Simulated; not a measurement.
# O6Bi2Be, PBEsol: a self-consistent calculation at fixed positions

Program: an electronic-structure code (development build), plane waves with its own PAW datasets. The cell is a known structure type with other elements put in, at an estimated volume. It was generated, and needn't be a real material.

## Input

Lengths are in Å, energies in eV and positions fractional. Keys for the starting density, mixing and convergence are left out.

```yaml
crystal:
  lattice:
    - [1.964458, 3.402538, 0.0]
    - [-1.964458, 3.402538, 0.0]
    - [0.0, 0.0, 9.615888]
  atoms:
    - { symbol: O, position: [0.6667, 0.6666, 0.66] }
    - { symbol: O, position: [0.3333, 0.3334, 0.34] }
    - { symbol: O, position: [0.6667, 0.6666, 0.94] }
    - { symbol: O, position: [0.3333, 0.3334, 0.06] }
    - { symbol: Bi, position: [0.6667, 0.6666, 0.357] }
    - { symbol: Bi, position: [0.3333, 0.3334, 0.643] }
    - { symbol: O, position: [0.0, 0.0, 0.21] }
    - { symbol: O, position: [0.0, 0.0, 0.79] }
    - { symbol: Be, position: [0.0, 0.0, 0.0] }
kpoints:
  mp_grid: { grid: [5, 5, 2], shift: [0.0, 0.0, 0.0] }
magnetization:
  spin_polarized: false
scf:
  occupations: { method: fermi_dirac }
  lower_state_search: "off"
hamiltonian:
  pseudopotentials: { kind: paw }
  xc: pbesol
basis:
  ecutwfc: 420
```

## Result

- Free energy: -27924.3470 eV per cell, -3102.7052 eV per atom (its zero depends on the PAW datasets)
- Energy extrapolated to zero smearing: -27924.1757 eV per cell
- Valence electrons: 68
- k-points at the start of the run: 18
- Spin: not polarised

Electrons near each atom are the smooth valence density's integral over a sphere (radii in Å: O 0.95, Bi 1.40, Be 1.31). The spheres may overlap, only waves up to 11 Å⁻¹ are summed, and the values aren't ionic charges.

| Atom | Electrons |
|---|---|
| O 1 | 5.55 |
| O 2 | 5.55 |
| O 3 | 5.19 |
| O 4 | 5.19 |
| Bi 5 | 12.62 |
| Bi 6 | 12.62 |
| O 7 | 5.37 |
| O 8 | 5.37 |
| Be 9 | 1.29 |

Long-wave Fourier components of the smooth valence density, as its integral over the cell times exp(-iG·r), in electrons:

| h k l | d, Å | Re | Im |
|---|---|---|---|
| 0 0 1 | 9.616 | -7.91 | 0.00 |
| 0 0 2 | 4.808 | -10.3 | 0.00 |
| 0 1 0 | 3.402 | -8.31 | 0.00 |
| 1 0 0 | 3.402 | -8.29 | 0.00 |
| 1 1 0 | 3.402 | -8.29 | 0.00 |
| 0 1 1 | 3.208 | 7.89 | 0.00 |
| 0 1 -1 | 3.208 | 4.71 | 0.00 |
| 1 0 1 | 3.208 | 7.89 | 0.00 |
| 1 0 -1 | 3.208 | 4.71 | 0.00 |
| 1 1 1 | 3.208 | 4.71 | 0.00 |
| 1 1 -1 | 3.208 | 7.89 | 0.00 |
| 0 0 3 | 3.205 | 22.2 | 0.00 |
| 0 1 2 | 2.777 | -17.2 | 0.00 |
| 0 1 -2 | 2.777 | 3.58 | 0.00 |

This state isn't known to be the ground state.
